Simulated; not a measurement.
# Ge4N4O2, r2SCAN50: a self-consistent calculation at fixed positions

Program: an electronic-structure code (development build), plane waves with its own PAW datasets. The cell is strained, with displaced atoms. It was generated, and needn't be a real material.

## Input

Lengths are in Å, energies in eV and positions fractional. Keys for the starting density, mixing and convergence are left out.

```yaml
crystal:
  lattice:
    - [4.551534, 2.83141, -0.027855]
    - [4.565823, -2.854565, -0.00388]
    - [0.017394, 0.021295, -5.00386]
  atoms:
    - { symbol: Ge, position: [0.3092, 0.030235, 0.654948] }
    - { symbol: Ge, position: [0.667671, 0.991704, 0.125436] }
    - { symbol: Ge, position: [0.97495, 0.685419, 0.643647] }
    - { symbol: Ge, position: [0.007126, 0.335008, 0.118914] }
    - { symbol: "N", position: [0.345699, 0.045854, 0.311832] }
    - { symbol: "N", position: [0.6698, 0.95393, 0.805778] }
    - { symbol: "N", position: [0.953588, 0.646875, 0.286097] }
    - { symbol: "N", position: [0.046043, 0.339535, 0.808047] }
    - { symbol: O, position: [0.263491, 0.734822, 0.775559] }
    - { symbol: O, position: [0.714805, 0.289026, 0.283607] }
kpoints:
  mp_grid: { grid: [3, 3, 2], shift: [0, 0, 0] }
magnetization:
  spin_polarized: false
scf:
  occupations: { method: fermi_dirac, width: 0.0102 }
hamiltonian:
  pseudopotentials: { kind: paw }
  xc: r2scan50
basis:
  ecutwfc: 500
```

## Result

The hybrid ran on the mesh above. Its free energy and density were then corrected to a 4×4×4 mesh, by adding the change that an r2SCAN run showed between the two meshes.

- Free energy: -19875.2779 eV per cell, -1987.5278 eV per atom (its zero depends on the PAW datasets)
- Valence electrons: 88
- k-points at the start of the run: 10
- Spin: not polarised

Electrons near each atom are the smooth valence density's integral over a sphere (radii in Å: Ge 1.40, N 1.02, O 0.95). The spheres may overlap, only waves up to 11 Å⁻¹ are summed, and the values aren't ionic charges.

| Atom | Electrons |
|---|---|
| Ge 1 | 14.41 |
| Ge 2 | 14.49 |
| Ge 3 | 14.23 |
| Ge 4 | 14.80 |
| N 5 | 5.18 |
| N 6 | 5.39 |
| N 7 | 5.18 |
| N 8 | 5.49 |
| O 9 | 5.79 |
| O 10 | 5.71 |

Long-wave Fourier components of the smooth valence density, as the integral over the cell of the density times exp(-iG·r), in electrons:

| h k l | d, Å | Re | Im |
|---|---|---|---|
| 0 0 1 | 5.004 | 3.12 | 2.36 |
| 0 1 0 | 4.836 | 13.9 | -0.97 |
| 1 0 0 | 4.814 | 15.1 | 0.69 |
| 1 1 0 | 4.559 | -26.8 | -0.02 |
| 1 0 1 | 3.488 | 18.6 | 12.4 |
| 0 1 -1 | 3.483 | 16.7 | -12.5 |
| 0 1 1 | 3.471 | -16.5 | -7.42 |
| 1 0 -1 | 3.450 | -17.2 | 7.85 |
| 1 1 1 | 3.382 | -1.63 | -0.70 |
| 1 1 -1 | 3.358 | -2.18 | 0.30 |
| 1 -1 0 | 2.843 | -24.6 | -2.51 |
| 1 2 0 | 2.686 | -28.2 | 1.85 |
| 2 1 0 | 2.675 | -28.8 | -1.57 |
| 0 0 2 | 2.502 | -21.4 | -23.1 |

This state isn't known to be the ground state.
